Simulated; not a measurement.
# CuMoO2, r2SCAN: a self-consistent calculation at fixed positions

Program: an electronic-structure code (development build), plane waves with its own PAW datasets. The cell is a known structure type with other elements put in, at an estimated volume. It was generated, and needn't be a real material.

## Input

Lengths are in Å, energies in eV and positions fractional. Keys for the starting density, mixing and convergence are left out.

```yaml
crystal:
  lattice:
    - [0.80592581, -3.06872341, 0.0]
    - [0.0, 1.64018719, -2.71595355]
    - [5.43945277, 3.06872341, 0.0]
  atoms:
    - { symbol: Cu, position: [0.0, 0.0, 0.0] }
    - { symbol: Mo, position: [0.5, 0.5, 0.5] }
    - { symbol: O, position: [0.1111, 0.8889, 0.3333] }
    - { symbol: O, position: [0.8889, 0.1111, 0.6667] }
kpoints:
  mp_grid: { grid: [7, 7, 3], shift: [0.5, 0.5, 0.5] }
magnetization:
  spin_polarized: false
scf:
  occupations: { method: fermi_dirac }
  lower_state_search: "off"
hamiltonian:
  pseudopotentials: { kind: paw }
  xc: r2scan
basis:
  ecutwfc: 500
```

## Result

- Free energy: -12734.5159 eV per cell, -3183.6290 eV per atom (its zero depends on the PAW datasets)
- Energy extrapolated to zero smearing: -12734.4617 eV per cell
- Valence electrons: 45
- k-points at the start of the run: 44
- Spin: not polarised

Electrons near each atom are the smooth valence density's integral over a sphere (radii in Å: Cu 1.40, Mo 1.40, O 0.95). The spheres may overlap, only waves up to 11 Å⁻¹ are summed, and the values aren't ionic charges.

| Atom | Electrons |
|---|---|
| Cu 1 | 18.48 |
| Mo 2 | 12.86 |
| O 3 | 5.79 |
| O 4 | 5.79 |

Long-wave Fourier components of the smooth valence density, as its integral over the cell times exp(-iG·r), in electrons:

| h k l | d, Å | Re | Im |
|---|---|---|---|
| 0 0 1 | 5.971 | 0.31 | 0.00 |
| 0 0 2 | 2.985 | 17.7 | 0.00 |
| 0 1 0 | 2.716 | 13.3 | 0.00 |
| 1 0 0 | 2.716 | 13.3 | 0.00 |
| 1 -1 -1 | 2.716 | 13.3 | 0.00 |
| 0 1 1 | 2.627 | 21.7 | 0.00 |
| 1 0 -1 | 2.627 | 21.7 | 0.00 |
| 1 -1 0 | 2.627 | 21.7 | 0.00 |
| 1 0 1 | 2.342 | 11.6 | 0.00 |
| 0 1 -1 | 2.342 | 11.6 | 0.00 |
| 1 -1 -2 | 2.342 | 11.6 | 0.00 |
| 0 1 2 | 2.180 | 0.79 | 0.00 |
| 1 0 -2 | 2.180 | 0.79 | 0.00 |
| 1 -1 1 | 2.180 | 0.79 | 0.00 |

This state isn't known to be the ground state.
